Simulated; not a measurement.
# Hg2AlSi2, a composed functional: a self-consistent calculation at fixed positions

Program: an electronic-structure code (development build), plane waves with its own PAW datasets. The cell is a known structure type with other elements put in, at an estimated volume. It was generated, and needn't be a real material.

## Input

Lengths are in Å, energies in eV and positions fractional. Keys for the starting density, mixing and convergence are left out.

```yaml
crystal:
  lattice:
    - [0.0, 0.0, 4.071852]
    - [4.342161, -2.901523, 2.035926]
    - [4.342161, 2.901523, -2.035926]
  atoms:
    - { symbol: Hg, position: [0.5, 0.71231, 0.71231] }
    - { symbol: Hg, position: [0.5, 0.28769, 0.28769] }
    - { symbol: Al, position: [0.0, 0.0, 0.0] }
    - { symbol: Si, position: [0.7896, 0.7104, 0.2896] }
    - { symbol: Si, position: [0.2104, 0.2896, 0.7104] }
kpoints:
  mp_grid: { grid: [5, 4, 4], shift: [0.0, 0.5, 0.5] }
magnetization:
  spin_polarized: false
scf:
  occupations: { method: fermi_dirac }
  lower_state_search: "off"
hamiltonian:
  pseudopotentials: { kind: paw }
  xc:
    exchange: { pbe: { weight: 1.0, kappa: 0.552, mu: 0.1449 } }
    correlation: lyp
basis:
  ecutwfc: 420
```

## Result

- Free energy: -29105.8256 eV per cell, -5821.1651 eV per atom (its zero depends on the PAW datasets)
- Energy extrapolated to zero smearing: -29105.7899 eV per cell
- Valence electrons: 51
- k-points at the start of the run: 26
- Spin: not polarised

Electrons near each atom are the smooth valence density's integral over a sphere (radii in Å: Hg 1.40, Al 1.40, Si 1.40). The spheres may overlap, only waves up to 11 Å⁻¹ are summed, and the values aren't ionic charges.

| Atom | Electrons |
|---|---|
| Hg 1 | 18.58 |
| Hg 2 | 18.58 |
| Al 3 | 1.98 |
| Si 4 | 3.19 |
| Si 5 | 3.19 |

Long-wave Fourier components of the smooth valence density, as its integral over the cell times exp(-iG·r), in electrons:

| h k l | d, Å | Re | Im |
|---|---|---|---|
| 0 0 1 | 4.825 | -7.33 | 0.00 |
| 0 1 0 | 4.825 | -7.33 | 0.00 |
| 0 1 1 | 4.342 | -22.3 | 0.00 |
| 1 0 -1 | 3.687 | 4.34 | 0.00 |
| 1 1 0 | 3.687 | 4.34 | 0.00 |
| 1 0 0 | 3.333 | -25.8 | 0.00 |
| 1 1 -1 | 3.333 | -25.8 | 0.00 |
| 0 1 -1 | 2.901 | 23.0 | 0.00 |
| 1 0 -2 | 2.644 | 20.4 | 0.00 |
| 1 1 1 | 2.644 | 20.3 | 0.00 |
| 1 2 0 | 2.644 | 20.4 | 0.00 |
| 1 -1 -1 | 2.644 | 20.3 | 0.00 |
| 0 1 2 | 2.590 | 14.2 | 0.00 |
| 0 2 1 | 2.590 | 14.2 | 0.00 |

This state isn't known to be the ground state.
